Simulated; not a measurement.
# TaTm, PBE: a self-consistent calculation at fixed positions

Program: an electronic-structure code (development build), plane waves with its own PAW datasets. The cell is a known structure type with other elements put in, then strained and with its atoms displaced. It was generated, and needn't be a real material.

## Input

Lengths are in Å, energies in eV and positions fractional. Keys for the starting density, mixing and convergence are left out.

```yaml
crystal:
  lattice:
    - [3.359069, 0.070099, 0.076968]
    - [0.070099, 3.363673, -0.01144]
    - [0.076968, -0.01144, 3.394346]
  atoms:
    - { symbol: Ta, position: [0.508621, 0.497558, 0.505411] }
    - { symbol: Tm, position: [0.976597, 0.984641, 0.002687] }
kpoints:
  mp_grid: { grid: [5, 5, 5], shift: [0.0, 0.0, 0.0] }
magnetization:
  spin_polarized: true
scf:
  occupations: { method: fermi_dirac }
hamiltonian:
  pseudopotentials: { kind: paw }
  xc: pbe
basis:
  ecutwfc: 420
```

## Result

- Free energy: -22842.0716 eV per cell, -11421.0358 eV per atom (its zero depends on the PAW datasets)
- Energy extrapolated to zero smearing: -22841.9660 eV per cell
- Valence electrons: 36
- k-points at the start of the run: 63
- Spin: collinear
- Total spin moment of the cell: about 1.1 μB

Electrons near each atom are the smooth valence density's integral over a sphere (radii in Å: Ta 1.40, Tm 1.40). The spheres may overlap, only waves up to 11 Å⁻¹ are summed, and the values aren't ionic charges. The spin moments are the program's own, from other spheres that don't overlap.

| Atom | Electrons | Spin moment, μB |
|---|---|---|
| Ta 1 | 11.28 | -0.12 |
| Tm 2 | 21.37 | 1.30 |

Long-wave Fourier components of the smooth valence density, as its integral over the cell times exp(-iG·r), in electrons:

| h k l | d, Å | Re | Im |
|---|---|---|---|
| 0 0 1 | 3.392 | 9.35 | -0.03 |
| 0 1 0 | 3.361 | 9.26 | 1.51 |
| 1 0 0 | 3.354 | 9.17 | 2.87 |
| 1 0 1 | 2.442 | 18.5 | 1.34 |
| 1 1 0 | 2.426 | 18.1 | 3.10 |
| 0 1 -1 | 2.397 | 18.2 | 1.76 |
| 0 1 1 | 2.378 | 18.1 | 0.98 |
| 1 0 -1 | 2.332 | 17.6 | 2.06 |
| 1 -1 0 | 2.326 | 17.7 | 0.35 |
| 1 1 1 | 1.999 | 7.80 | 2.82 |
| 1 -1 1 | 1.953 | 7.99 | 0.71 |
| 1 1 -1 | 1.948 | 7.60 | 2.90 |
| 1 -1 -1 | 1.886 | 7.80 | 0.84 |
| 0 0 2 | 1.696 | 11.9 | -0.49 |

This state isn't known to be the ground state. An open f shell has many self-consistent states, and a run often ends in a higher one.
